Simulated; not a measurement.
# Cu2Ir4S8, PBEsol +U: a self-consistent calculation at fixed positions

Program: an electronic-structure code (development build), plane waves with its own PAW datasets. The cell matches entry 9009941 of the Crystallography Open Database, at 0.990 times its volume per atom.

## Input

Lengths are in Å, energies in eV and positions fractional. Keys for the starting density, mixing and convergence are left out.

```yaml
crystal:
  lattice:
    - [0.0, 4.90634346, 4.90634346]
    - [4.90634346, 0.0, 4.90634346]
    - [4.90634346, 4.90634346, 0.0]
  atoms:
    - { symbol: Cu, position: [0.0, 0.0, 0.0], spin: 1.0 }
    - { symbol: Cu, position: [0.25, 0.25, 0.25], spin: 1.0 }
    - { symbol: Ir, position: [0.625, 0.625, 0.625], spin: 1.0 }
    - { symbol: Ir, position: [0.125, 0.625, 0.625], spin: 1.0 }
    - { symbol: Ir, position: [0.625, 0.625, 0.125], spin: 1.0 }
    - { symbol: Ir, position: [0.625, 0.125, 0.625], spin: 1.0 }
    - { symbol: S, position: [0.385, 0.385, 0.385] }
    - { symbol: S, position: [0.405, 0.865, 0.865] }
    - { symbol: S, position: [0.385, 0.385, 0.845] }
    - { symbol: S, position: [0.865, 0.405, 0.865] }
    - { symbol: S, position: [0.845, 0.385, 0.385] }
    - { symbol: S, position: [0.865, 0.865, 0.865] }
    - { symbol: S, position: [0.385, 0.845, 0.385] }
    - { symbol: S, position: [0.865, 0.865, 0.405] }
kpoints:
  mp_grid: { grid: [3, 3, 3], shift: [0.0, 0.0, 0.0] }
magnetization:
  spin_polarized: true
scf:
  occupations: { method: gaussian, width: 0.0221 }
hamiltonian:
  pseudopotentials: { kind: paw }
  xc: pbesol
  hubbard:
    projectors: all-electron-ortho-atomic
    sites: [{ species: Cu, l: d, u: 4.03, j: 0.94 }]
basis:
  ecutwfc: 420
```

## Result

- Free energy: -67458.1792 eV per cell, -4818.4414 eV per atom (its zero depends on the PAW datasets)
- Energy extrapolated to zero smearing: -67458.1770 eV per cell
- Valence electrons: 154
- k-points at the start of the run: 4
- Spin: collinear, with every site's spin moment under 0.01 μB

Electrons near each atom are the smooth valence density's integral over a sphere (radii in Å: Cu 1.40, Ir 1.40, S 1.32). The spheres may overlap, only waves up to 11 Å⁻¹ are summed, and the values aren't ionic charges.

| Atom | Electrons |
|---|---|
| Cu 1 | 18.76 |
| Cu 2 | 18.76 |
| Ir 3 | 16.31 |
| Ir 4 | 16.31 |
| Ir 5 | 16.31 |
| Ir 6 | 16.31 |
| S 7 | 5.59 |
| S 8 | 5.59 |
| S 9 | 5.59 |
| S 10 | 5.59 |
| S 11 | 5.59 |
| S 12 | 5.59 |
| S 13 | 5.59 |
| S 14 | 5.59 |

Long-wave Fourier components of the smooth valence density, as its integral over the cell times exp(-iG·r), in electrons:

| h k l | d, Å | Re | Im |
|---|---|---|---|
| 0 0 1 | 5.665 | -5.44 | 5.44 |
| 0 1 0 | 5.665 | -5.44 | 5.44 |
| 1 0 0 | 5.665 | -5.44 | 5.44 |
| 1 1 1 | 5.665 | -5.44 | -5.44 |
| 0 1 -1 | 3.469 | 31.3 | 0.00 |
| 1 0 -1 | 3.469 | 31.3 | 0.00 |
| 1 1 2 | 3.469 | 31.3 | 0.00 |
| 1 2 1 | 3.469 | 31.3 | 0.00 |
| 1 -1 0 | 3.469 | 31.3 | 0.00 |
| 2 1 1 | 3.469 | 31.3 | 0.00 |
| 0 1 2 | 2.959 | 27.9 | 27.9 |
| 0 2 1 | 2.959 | 27.9 | 27.9 |
| 1 0 2 | 2.959 | 27.9 | 27.9 |
| 1 1 -1 | 2.959 | 27.9 | -27.9 |

This state isn't known to be the ground state.
